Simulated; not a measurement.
# Mo2Rh5, r2SCAN with spin-orbit coupling: a self-consistent calculation at fixed positions

Program: an electronic-structure code (development build), plane waves with its own PAW datasets. The cell is a crystal's, with a point defect. It was generated, and needn't be a real material.

## Input

Lengths are in Å, energies in eV and positions fractional. Keys for the starting density, mixing and convergence are left out.

```yaml
crystal:
  lattice:
    - [2.710327, 4.69686, -0.001683]
    - [-2.71372, 4.698819, -0.000443]
    - [-0.000989, -0.000978, 4.32433]
  atoms:
    - { symbol: Mo, position: [0.334038, 0.334098, 0.252246] }
    - { symbol: Mo, position: [0.657647, 0.668166, 0.732789] }
    - { symbol: Rh, position: [0.834922, 0.834084, 0.260807] }
    - { symbol: Rh, position: [0.333036, 0.83249, 0.256763] }
    - { symbol: Rh, position: [0.161325, 0.169403, 0.742415] }
    - { symbol: Rh, position: [0.834297, 0.326864, 0.257507] }
    - { symbol: Rh, position: [0.651041, 0.172366, 0.766232] }
kpoints:
  mp_grid: { grid: [4, 4, 4], shift: [0.0, 0.0, 0.0] }
magnetization:
  noncollinear: true
  spin_orbit: true
scf:
  occupations: { method: fermi_dirac, width: 0.0132 }
hamiltonian:
  pseudopotentials: { kind: paw_fr }
  xc: r2scan
basis:
  ecutwfc: 500
```

## Result

- Free energy: -41965.3840 eV per cell, -5995.0549 eV per atom (its zero depends on the PAW datasets)
- Energy extrapolated to zero smearing: -41965.3828 eV per cell
- Valence electrons: 113
- k-points at the start of the run: 36
- Spin: spinor wavefunctions, with every site's spin moment under 0.01 μB

Electrons near each atom are the smooth valence density's integral over a sphere (radii in Å: Mo 1.40, Rh 1.40). The spheres may overlap, only waves up to 11 Å⁻¹ are summed, and the values aren't ionic charges.

| Atom | Electrons |
|---|---|
| Mo 1 | 12.65 |
| Mo 2 | 12.64 |
| Rh 3 | 16.45 |
| Rh 4 | 16.48 |
| Rh 5 | 16.49 |
| Rh 6 | 16.60 |
| Rh 7 | 16.50 |

Long-wave Fourier components of the smooth valence density, as its integral over the cell times exp(-iG·r), in electrons:

| h k l | d, Å | Re | Im |
|---|---|---|---|
| 0 1 0 | 4.699 | 10.0 | -12.6 |
| 1 1 0 | 4.698 | -3.10 | -11.5 |
| 1 0 0 | 4.696 | -4.83 | 11.1 |
| 0 0 1 | 4.324 | -2.65 | -13.5 |
| 1 1 -1 | 3.182 | -3.46 | 8.67 |
| 0 1 1 | 3.182 | 15.5 | 2.94 |
| 1 0 -1 | 3.182 | 2.78 | 6.65 |
| 0 1 -1 | 3.182 | -14.7 | -6.59 |
| 1 1 1 | 3.181 | 5.60 | -3.89 |
| 1 0 1 | 3.180 | -4.44 | -6.56 |
| 1 2 0 | 2.713 | 3.86 | 0.09 |
| 1 -1 0 | 2.712 | 3.92 | 0.00 |
| 2 1 0 | 2.711 | -15.5 | -1.00 |
| 0 2 0 | 2.349 | -27.9 | 7.43 |

This state isn't known to be the ground state.
